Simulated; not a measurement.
# CdGa6Y2, r2SCAN: a self-consistent calculation at fixed positions

Program: an electronic-structure code (development build), plane waves with its own PAW datasets. The cell is a known structure type with other elements put in, then strained and with its atoms displaced. It was generated, and needn't be a real material.

## Input

Lengths are in Å, energies in eV and positions fractional. Keys for the starting density, mixing and convergence are left out.

```yaml
crystal:
  lattice:
    - [0.041388, 4.741789, 4.624354]
    - [4.492186, 0.039594, 4.626148]
    - [4.418862, 4.670259, 0.112918]
  atoms:
    - { symbol: Cd, position: [0.504455, 0.554321, 0.450201] }
    - { symbol: Ga, position: [0.750577, 0.244194, 0.228124] }
    - { symbol: Ga, position: [0.199701, 0.817837, 0.202576] }
    - { symbol: Ga, position: [0.209555, 0.799198, 0.766192] }
    - { symbol: Ga, position: [0.838825, 0.187176, 0.738576] }
    - { symbol: Ga, position: [0.205837, 0.216173, 0.768866] }
    - { symbol: Ga, position: [0.743083, 0.788559, 0.205363] }
    - { symbol: "Y", position: [0.315266, 0.182948, 0.206189] }
    - { symbol: "Y", position: [0.71716, 0.723821, 0.792562] }
kpoints:
  mp_grid: { grid: [4, 4, 4], shift: [0.5, 0.0, 0.5] }
magnetization:
  spin_polarized: false
scf:
  occupations: { method: fermi_dirac }
  lower_state_search: "off"
hamiltonian:
  pseudopotentials: { kind: paw }
  xc: r2scan
basis:
  ecutwfc: 500
```

## Result

- Free energy: -38730.0037 eV per cell, -4303.3337 eV per atom (its zero depends on the PAW datasets)
- Energy extrapolated to zero smearing: -38729.9393 eV per cell
- Valence electrons: 120
- k-points at the start of the run: 32
- Spin: not polarised

Electrons near each atom are the smooth valence density's integral over a sphere (radii in Å: Cd 1.40, Ga 1.40, Y 1.40). The spheres may overlap, only waves up to 11 Å⁻¹ are summed, and the values aren't ionic charges.

| Atom | Electrons |
|---|---|
| Cd 1 | 19.24 |
| Ga 2 | 12.04 |
| Ga 3 | 12.07 |
| Ga 4 | 12.15 |
| Ga 5 | 12.03 |
| Ga 6 | 12.02 |
| Ga 7 | 12.37 |
| Y 8 | 8.89 |
| Y 9 | 8.77 |

Long-wave Fourier components of the smooth valence density, as its integral over the cell times exp(-iG·r), in electrons:

| h k l | d, Å | Re | Im |
|---|---|---|---|
| 1 1 1 | 5.339 | -8.77 | 1.62 |
| 0 1 0 | 5.282 | 3.80 | 5.67 |
| 1 0 0 | 5.272 | -7.29 | 0.61 |
| 0 0 1 | 5.166 | -2.28 | -4.42 |
| 1 0 1 | 4.685 | 25.1 | 13.4 |
| 1 1 0 | 4.567 | 23.9 | -15.0 |
| 0 1 1 | 4.434 | 24.7 | 2.84 |
| 2 1 1 | 3.310 | 11.2 | -3.47 |
| 1 -1 0 | 3.232 | 11.2 | 0.32 |
| 0 1 -1 | 3.231 | 7.25 | -3.31 |
| 1 2 1 | 3.223 | 5.80 | -1.09 |
| 1 1 2 | 3.208 | 5.80 | 6.63 |
| 1 0 -1 | 3.141 | 3.19 | -14.3 |
| 2 1 2 | 2.824 | -19.5 | -3.21 |

This state isn't known to be the ground state.
